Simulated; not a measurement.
# Zn2As2N4H8, PBE: a self-consistent calculation at fixed positions

Program: an electronic-structure code (development build), plane waves with its own PAW datasets. The cell is a known structure type with other elements put in, at an estimated volume. It was generated, and needn't be a real material.

## Input

Lengths are in Å, energies in eV and positions fractional. Keys for the starting density, mixing and convergence are left out.

```yaml
crystal:
  lattice:
    - [4.03572, 0.0, 0.0]
    - [0.0, 6.600698, 0.0]
    - [-1.083332, 0.0, 6.895975]
  atoms:
    - { symbol: Zn, position: [0.7668, 0.9555, 0.5505] }
    - { symbol: Zn, position: [0.2332, 0.4555, 0.4495] }
    - { symbol: As, position: [0.78305, 0.3284, 0.62736] }
    - { symbol: As, position: [0.21695, 0.8284, 0.37264] }
    - { symbol: "N", position: [0.831, 0.836, 0.8168] }
    - { symbol: "N", position: [0.169, 0.336, 0.1832] }
    - { symbol: H, position: [0.812, 0.689093, 0.805491] }
    - { symbol: H, position: [0.188, 0.189093, 0.194509] }
    - { symbol: H, position: [0.057964, 0.866337, 0.880531] }
    - { symbol: H, position: [0.942036, 0.366337, 0.119469] }
    - { symbol: "N", position: [0.606, 0.904, 0.9323] }
    - { symbol: "N", position: [0.394, 0.404, 0.0677] }
    - { symbol: H, position: [0.602, 0.0404, 0.9186] }
    - { symbol: H, position: [0.398, 0.5404, 0.0814] }
    - { symbol: H, position: [0.7532, 0.8815, 0.0581] }
    - { symbol: H, position: [0.2468, 0.3815, 0.9419] }
kpoints:
  mp_grid: { grid: [5, 3, 3], shift: [0.5, 0.5, 0.0] }
magnetization:
  spin_polarized: false
scf:
  occupations: { method: methfessel_paxton, width: 0.0161 }
  lower_state_search: "off"
hamiltonian:
  pseudopotentials: { kind: paw }
  xc: pbe
basis:
  ecutwfc: 420
```

## Result

- Free energy: -18011.2298 eV per cell, -1125.7019 eV per atom (its zero depends on the PAW datasets)
- Energy extrapolated to zero smearing: -18011.2297 eV per cell
- Valence electrons: 82
- k-points at the start of the run: 16
- Spin: not polarised

Electrons near each atom are the smooth valence density's integral over a sphere (radii in Å: Zn 1.40, As 1.40, N 1.02, H 0.66). The spheres may overlap, only waves up to 11 Å⁻¹ are summed, and the values aren't ionic charges.

| Atom | Electrons |
|---|---|
| Zn 1 | 11.45 |
| Zn 2 | 11.45 |
| As 3 | 13.97 |
| As 4 | 13.97 |
| N 5 | 5.76 |
| N 6 | 5.76 |
| H 7 | 1.05 |
| H 8 | 1.05 |
| H 9 | 1.06 |
| H 10 | 1.06 |
| N 11 | 5.76 |
| N 12 | 5.76 |
| H 13 | 1.22 |
| H 14 | 1.22 |
| H 15 | 1.03 |
| H 16 | 1.03 |

Long-wave Fourier components of the smooth valence density, as its integral over the cell times exp(-iG·r), in electrons:

| h k l | d, Å | Re | Im |
|---|---|---|---|
| 0 0 1 | 6.896 | -23.0 | 0.00 |
| 0 1 1 | 4.768 | 3.95 | 4.95 |
| 0 1 -1 | 4.768 | -3.95 | -4.95 |
| 1 0 0 | 3.987 | 5.09 | 0.00 |
| 1 0 -1 | 3.710 | 21.4 | 0.00 |
| 0 0 2 | 3.448 | 14.7 | 0.00 |
| 1 1 0 | 3.413 | 4.48 | 15.0 |
| 1 -1 0 | 3.413 | -4.48 | 15.0 |
| 0 2 0 | 3.300 | 2.45 | 41.6 |
| 1 0 1 | 3.240 | -36.8 | 0.00 |
| 1 1 -1 | 3.234 | -13.2 | -2.10 |
| 1 -1 -1 | 3.234 | 13.2 | -2.10 |
| 0 1 2 | 3.056 | -23.1 | 7.66 |
| 0 1 -2 | 3.056 | 23.1 | -7.66 |

This state isn't known to be the ground state.
